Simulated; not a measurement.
# Pt3BPrGe2Nd2Co2, a composed functional: a self-consistent calculation at fixed positions

Program: an electronic-structure code (development build), plane waves with its own PAW datasets. The cell is a stack of two films. It was generated, and needn't be a real material.

## Input

Lengths are in Å, energies in eV and positions fractional. Keys for the starting density, mixing and convergence are left out.

```yaml
crystal:
  lattice:
    - [4.054966, -0.012115, 0.014994]
    - [0.012115, -4.072271, -0.010527]
    - [0.04474, 0.031412, 12.219873]
  atoms:
    - { symbol: Pt, position: [0.5085, 0.574189, 0.083059] }
    - { symbol: Pt, position: [0.044553, 0.070548, 0.080833] }
    - { symbol: B, position: [0.483472, 0.05467, 0.140782] }
    - { symbol: Pr, position: [0.013563, 0.557746, 0.285564] }
    - { symbol: Pt, position: [0.551001, 0.057387, 0.335868] }
    - { symbol: Ge, position: [0.044671, 0.872956, 0.594497] }
    - { symbol: Ge, position: [0.551691, 0.37216, 0.81498] }
    - { symbol: Nd, position: [0.068906, 0.906289, 0.878988] }
    - { symbol: Nd, position: [0.532053, 0.373379, 0.520781] }
    - { symbol: Co, position: [0.568822, 0.885348, 0.690961] }
    - { symbol: Co, position: [0.045839, 0.38444, 0.690941] }
kpoints:
  mp_grid: { grid: [5, 5, 2], shift: [0.0, 0.0, 0.5] }
magnetization:
  spin_polarized: false
scf:
  occupations: { method: fermi_dirac }
  lower_state_search: standard
hamiltonian:
  pseudopotentials: { kind: paw }
  xc: { exchange: r2scan, correlation: pbe }
basis:
  ecutwfc: 500
```

## Result

- Free energy: -78262.2895 eV per cell, -7114.7536 eV per atom (its zero depends on the PAW datasets)
- Energy extrapolated to zero smearing: -78261.7776 eV per cell
- Valence electrons: 160
- k-points at the start of the run: 25
- Spin: not polarised

Electrons near each atom are the smooth valence density's integral over a sphere (radii in Å: Pt 1.40, B 1.15, Pr 1.40, Ge 1.40, Nd 1.40, Co 1.39). The spheres may overlap, only waves up to 11 Å⁻¹ are summed, and the values aren't ionic charges.

| Atom | Electrons |
|---|---|
| Pt 1 | 17.09 |
| Pt 2 | 17.32 |
| B 3 | 3.18 |
| Pr 4 | 10.46 |
| Pt 5 | 17.21 |
| Ge 6 | 13.38 |
| Ge 7 | 13.18 |
| Nd 8 | 11.67 |
| Nd 9 | 11.71 |
| Co 10 | 16.86 |
| Co 11 | 16.84 |

Long-wave Fourier components of the smooth valence density, as its integral over the cell times exp(-iG·r), in electrons:

| h k l | d, Å | Re | Im |
|---|---|---|---|
| 0 0 1 | 12.220 | -1.03 | 15.8 |
| 0 0 2 | 6.110 | -16.5 | -26.5 |
| 0 0 3 | 4.073 | 20.8 | -17.7 |
| 0 1 0 | 4.072 | 8.62 | -3.91 |
| 1 0 0 | 4.055 | -7.31 | 0.85 |
| 0 1 -1 | 3.869 | -0.74 | 5.01 |
| 0 1 1 | 3.857 | -3.16 | -2.17 |
| 1 0 1 | 3.857 | 4.37 | 0.76 |
| 1 0 -1 | 3.840 | 3.66 | -12.3 |
| 0 1 -2 | 3.397 | -6.27 | 1.34 |
| 1 0 2 | 3.390 | -2.81 | -19.5 |
| 0 1 2 | 3.380 | 12.4 | 4.69 |
| 1 0 -2 | 3.367 | 9.04 | 7.25 |
| 0 0 4 | 3.055 | -20.6 | -26.8 |

This state isn't known to be the ground state.
